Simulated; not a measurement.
# I4Al4, HSE06: a self-consistent calculation at fixed positions

Program: an electronic-structure code (development build), plane waves with its own PAW datasets. The cell is a known structure type with other elements put in, then strained and with its atoms displaced. It was generated, and needn't be a real material.

## Input

Lengths are in Å, energies in eV and positions fractional. Keys for the starting density, mixing and convergence are left out.

```yaml
crystal:
  lattice:
    - [4.635502, 0.02812, -0.027204]
    - [0.02812, 4.668076, 0.040215]
    - [-0.076914, 0.113699, 13.135611]
  atoms:
    - { symbol: I, position: [0.232005, 0.262176, 0.163756] }
    - { symbol: I, position: [0.242477, 0.253804, 0.653832] }
    - { symbol: I, position: [0.749109, 0.734856, 0.338954] }
    - { symbol: I, position: [0.762016, 0.748313, 0.834465] }
    - { symbol: Al, position: [0.033104, 0.963296, 0.988271] }
    - { symbol: Al, position: [0.479761, 0.999563, 0.511906] }
    - { symbol: Al, position: [0.487813, 0.527435, 0.993921] }
    - { symbol: Al, position: [0.990761, 0.488526, 0.502309] }
kpoints:
  mp_grid: { grid: [3, 2, 1], shift: [0, 0, 0] }
magnetization:
  spin_polarized: false
scf:
  occupations: { method: fermi_dirac, width: 0.0879 }
hamiltonian:
  pseudopotentials: { kind: paw }
  xc: hse06
basis:
  ecutwfc: 420
```

## Result

The hybrid ran on the mesh above. Its free energy and density were then corrected to a 4×4×2 mesh, by adding the change that a PBE run showed between the two meshes.

- Free energy: -32217.4877 eV per cell, -4027.1860 eV per atom (its zero depends on the PAW datasets)
- Valence electrons: 80
- k-points at the start of the run: 4
- Spin: not polarised

Electrons near each atom are the smooth valence density's integral over a sphere (radii in Å: I 1.40, Al 1.40). The spheres may overlap, only waves up to 11 Å⁻¹ are summed, and the values aren't ionic charges.

| Atom | Electrons |
|---|---|
| I 1 | 15.11 |
| I 2 | 15.25 |
| I 3 | 15.13 |
| I 4 | 15.19 |
| Al 5 | 1.76 |
| Al 6 | 1.82 |
| Al 7 | 1.74 |
| Al 8 | 1.84 |

Long-wave Fourier components of the smooth valence density, as the integral over the cell of the density times exp(-iG·r), in electrons:

| h k l | d, Å | Re | Im |
|---|---|---|---|
| 0 0 1 | 13.133 | -1.26 | 0.16 |
| 0 0 2 | 6.567 | -18.2 | -0.60 |
| 0 1 0 | 4.667 | -2.75 | 0.55 |
| 1 0 0 | 4.635 | 3.03 | -0.46 |
| 0 1 1 | 4.422 | -0.48 | 2.64 |
| 1 0 -1 | 4.387 | 1.41 | -0.20 |
| 0 0 3 | 4.378 | -0.49 | 2.13 |
| 0 1 -1 | 4.374 | 0.94 | -0.68 |
| 1 0 1 | 4.355 | 0.37 | 0.03 |
| 0 1 2 | 3.836 | -42.5 | -0.95 |
| 1 0 -2 | 3.808 | 42.0 | -0.83 |
| 0 1 -2 | 3.773 | 44.3 | -0.72 |
| 1 0 2 | 3.766 | -44.3 | -2.49 |
| 1 1 0 | 3.309 | -43.6 | -1.23 |

This state isn't known to be the ground state.
